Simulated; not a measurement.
# PtBe, PBE: a self-consistent calculation at fixed positions

Program: an electronic-structure code (development build), plane waves with its own PAW datasets. The cell is a known structure type with other elements put in, then strained and with its atoms displaced. It was generated, and needn't be a real material.

## Input

Lengths are in Å, energies in eV and positions fractional. Keys for the starting density, mixing and convergence are left out.

```yaml
crystal:
  lattice:
    - [2.881227, 0.001551, 0.004654]
    - [0.001551, 2.879703, 0.007005]
    - [0.004654, 0.007005, 2.863628]
  atoms:
    - { symbol: Pt, position: [0.974171, 0.022695, 0.895152] }
    - { symbol: Be, position: [0.484482, 0.609462, 0.451488] }
kpoints:
  mp_grid: { grid: [6, 6, 6], shift: [0.5, 0.5, 0.5] }
magnetization:
  spin_polarized: false
scf:
  occupations: { method: fermi_dirac }
  lower_state_search: "off"
hamiltonian:
  pseudopotentials: { kind: paw }
  xc: pbe
basis:
  ecutwfc: 420
```

## Result

- Free energy: -12617.1206 eV per cell, -6308.5603 eV per atom (its zero depends on the PAW datasets)
- Energy extrapolated to zero smearing: -12617.1107 eV per cell
- Valence electrons: 20
- k-points at the start of the run: 108
- Spin: not polarised

Electrons near each atom are the smooth valence density's integral over a sphere (radii in Å: Pt 1.40, Be 1.31). The spheres may overlap, only waves up to 11 Å⁻¹ are summed, and the values aren't ionic charges.

| Atom | Electrons |
|---|---|
| Pt 1 | 17.19 |
| Be 2 | 2.34 |

Long-wave Fourier components of the smooth valence density, as its integral over the cell times exp(-iG·r), in electrons:

| h k l | d, Å | Re | Im |
|---|---|---|---|
| 1 0 0 | 2.881 | 9.79 | 1.64 |
| 0 1 0 | 2.880 | 9.95 | -1.09 |
| 0 0 1 | 2.864 | 7.70 | 6.24 |
| 1 1 0 | 2.038 | 6.56 | 0.08 |
| 1 -1 0 | 2.036 | 6.24 | 2.00 |
| 0 1 1 | 2.035 | 5.69 | 3.17 |
| 1 0 1 | 2.034 | 4.49 | 4.77 |
| 1 0 -1 | 2.028 | 5.74 | -3.08 |
| 0 1 -1 | 2.026 | 4.52 | -4.69 |
| 1 1 1 | 1.665 | 3.48 | 2.75 |
| 1 -1 -1 | 1.660 | 4.14 | -1.49 |
| 1 -1 1 | 1.658 | 2.50 | 3.61 |
| 1 1 -1 | 1.656 | 3.51 | -2.62 |
| 2 0 0 | 1.441 | 2.72 | 0.92 |

This state isn't known to be the ground state.
